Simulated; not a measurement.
# Cu2GeLu, r2SCANh: a self-consistent calculation at fixed positions

Program: an electronic-structure code (development build), plane waves with its own PAW datasets. The cell is a known structure type with other elements put in, then strained and with its atoms displaced. It was generated, and needn't be a real material.

## Input

Lengths are in Å, energies in eV and positions fractional. Keys for the starting density, mixing and convergence are left out.

```yaml
crystal:
  lattice:
    - [-0.027728, 3.058499, 2.952213]
    - [3.098229, -0.161193, 3.085679]
    - [3.069955, 3.163691, -0.13292]
  atoms:
    - { symbol: Cu, position: [0.247576, 0.251587, 0.25168], spin: 1.0 }
    - { symbol: Cu, position: [0.751275, 0.756931, 0.761296], spin: 1.0 }
    - { symbol: Ge, position: [0.99742, 0.016424, 0.986305], spin: 0.0 }
    - { symbol: Lu, position: [0.504586, 0.50146, 0.500925], spin: 0.0 }
kpoints:
  mp_grid: { grid: [3, 3, 3], shift: [0, 0, 0] }
magnetization:
  spin_polarized: true
scf:
  occupations: { method: fermi_dirac }
hamiltonian:
  pseudopotentials: { kind: paw }
  xc: r2scanh
basis:
  ecutwfc: 500
```

## Result

The hybrid ran on the mesh above. Its free energy and density were then corrected to a 5×5×5 mesh, by adding the change that an r2SCAN run showed between the two meshes.

- Free energy: -32305.9926 eV per cell, -8076.4982 eV per atom (its zero depends on the PAW datasets)
- Valence electrons: 77
- k-points at the start of the run: 14
- Spin: collinear, with every site's spin moment under 0.01 μB

Electrons near each atom are the smooth valence density's integral over a sphere (radii in Å: Cu 1.40, Ge 1.40, Lu 1.40). The spheres may overlap, only waves up to 11 Å⁻¹ are summed, and the values aren't ionic charges.

| Atom | Electrons |
|---|---|
| Cu 1 | 18.78 |
| Cu 2 | 18.77 |
| Ge 3 | 13.03 |
| Lu 4 | 23.12 |

Long-wave Fourier components of the smooth valence density, as its integral over the cell times exp(-iG·r), in electrons:

| h k l | d, Å | Re | Im |
|---|---|---|---|
| 0 1 0 | 3.728 | -7.96 | -0.96 |
| 0 0 1 | 3.684 | -7.45 | 1.00 |
| 1 0 0 | 3.524 | -7.79 | 0.71 |
| 1 1 1 | 3.483 | -9.90 | 0.92 |
| 1 0 1 | 3.183 | -2.23 | 1.52 |
| 0 1 1 | 3.098 | -2.20 | 1.57 |
| 1 1 0 | 3.077 | -2.34 | -0.83 |
| 0 1 -1 | 2.312 | 47.7 | -1.22 |
| 1 -1 0 | 2.240 | 46.6 | 1.43 |
| 1 1 2 | 2.200 | 45.7 | -2.57 |
| 1 0 -1 | 2.184 | 45.7 | 0.23 |
| 1 2 1 | 2.182 | 45.5 | -3.73 |
| 2 1 1 | 2.124 | 44.6 | -2.28 |
| 1 -1 1 | 1.965 | -4.75 | 1.77 |

This state isn't known to be the ground state.
